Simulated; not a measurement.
# Ag2S6Ta2, a composed functional: a self-consistent calculation at fixed positions

Program: an electronic-structure code (development build), plane waves with its own PAW datasets. The cell matches entry 1509527 of the Crystallography Open Database, at 0.987 times its volume per atom.

## Input

Lengths are in Å, energies in eV and positions fractional. Keys for the starting density, mixing and convergence are left out.

```yaml
crystal:
  lattice:
    - [1.68016642, 6.99881024, 0.0]
    - [1.68016642, -6.99881024, 0.0]
    - [0.0, 0.0, -7.71378314]
  atoms:
    - { symbol: Ag, position: [0.998, 0.002, 0.75] }
    - { symbol: Ag, position: [0.002, 0.998, 0.25] }
    - { symbol: S, position: [0.893, 0.107, 0.015] }
    - { symbol: S, position: [0.107, 0.893, 0.515] }
    - { symbol: S, position: [0.675, 0.325, 0.836] }
    - { symbol: S, position: [0.325, 0.675, 0.336] }
    - { symbol: Ta, position: [0.2621, 0.7379, 0.012] }
    - { symbol: Ta, position: [0.7379, 0.2621, 0.512] }
    - { symbol: S, position: [0.668, 0.332, 0.186] }
    - { symbol: S, position: [0.332, 0.668, 0.686] }
kpoints:
  mp_grid: { grid: [6, 6, 3], shift: [0.5, 0.5, 0.0] }
magnetization:
  spin_polarized: false
scf:
  occupations: { method: gaussian, width: 0.0986 }
  lower_state_search: "off"
hamiltonian:
  pseudopotentials: { kind: paw }
  xc: { exchange: { rpbe: 0.2, slater: 0.8 }, correlation: pbe }
basis:
  ecutwfc: 420
```

## Result

- Free energy: -39409.7835 eV per cell, -3940.9784 eV per atom (its zero depends on the PAW datasets)
- Energy extrapolated to zero smearing: -39409.7819 eV per cell
- Valence electrons: 100
- k-points at the start of the run: 24
- Spin: not polarised

Electrons near each atom are the smooth valence density's integral over a sphere (radii in Å: Ag 1.40, S 1.32, Ta 1.40). The spheres may overlap, only waves up to 11 Å⁻¹ are summed, and the values aren't ionic charges.

| Atom | Electrons |
|---|---|
| Ag 1 | 18.02 |
| Ag 2 | 18.02 |
| S 3 | 5.48 |
| S 4 | 5.48 |
| S 5 | 5.40 |
| S 6 | 5.40 |
| Ta 7 | 11.33 |
| Ta 8 | 11.33 |
| S 9 | 5.36 |
| S 10 | 5.36 |

Long-wave Fourier components of the smooth valence density, as its integral over the cell times exp(-iG·r), in electrons:

| h k l | d, Å | Re | Im |
|---|---|---|---|
| 1 -1 0 | 6.999 | 3.74 | 0.00 |
| 1 -1 1 | 5.183 | -0.62 | 5.00 |
| 1 -1 -1 | 5.183 | 0.62 | 5.00 |
| 0 0 2 | 3.857 | -14.2 | -2.66 |
| 2 -2 0 | 3.499 | 31.5 | 0.00 |
| 1 -1 2 | 3.378 | -36.3 | 0.99 |
| 1 -1 -2 | 3.378 | -36.3 | -0.99 |
| 0 1 0 | 3.268 | 24.6 | 0.00 |
| 1 0 0 | 3.268 | 24.6 | 0.00 |
| 2 -2 1 | 3.187 | -1.40 | 2.99 |
| 2 -2 -1 | 3.187 | 1.40 | 2.99 |
| 0 1 1 | 3.009 | 0.81 | 5.60 |
| 0 1 -1 | 3.009 | -0.81 | 5.60 |
| 1 0 1 | 3.009 | -0.81 | -5.60 |

This state isn't known to be the ground state.
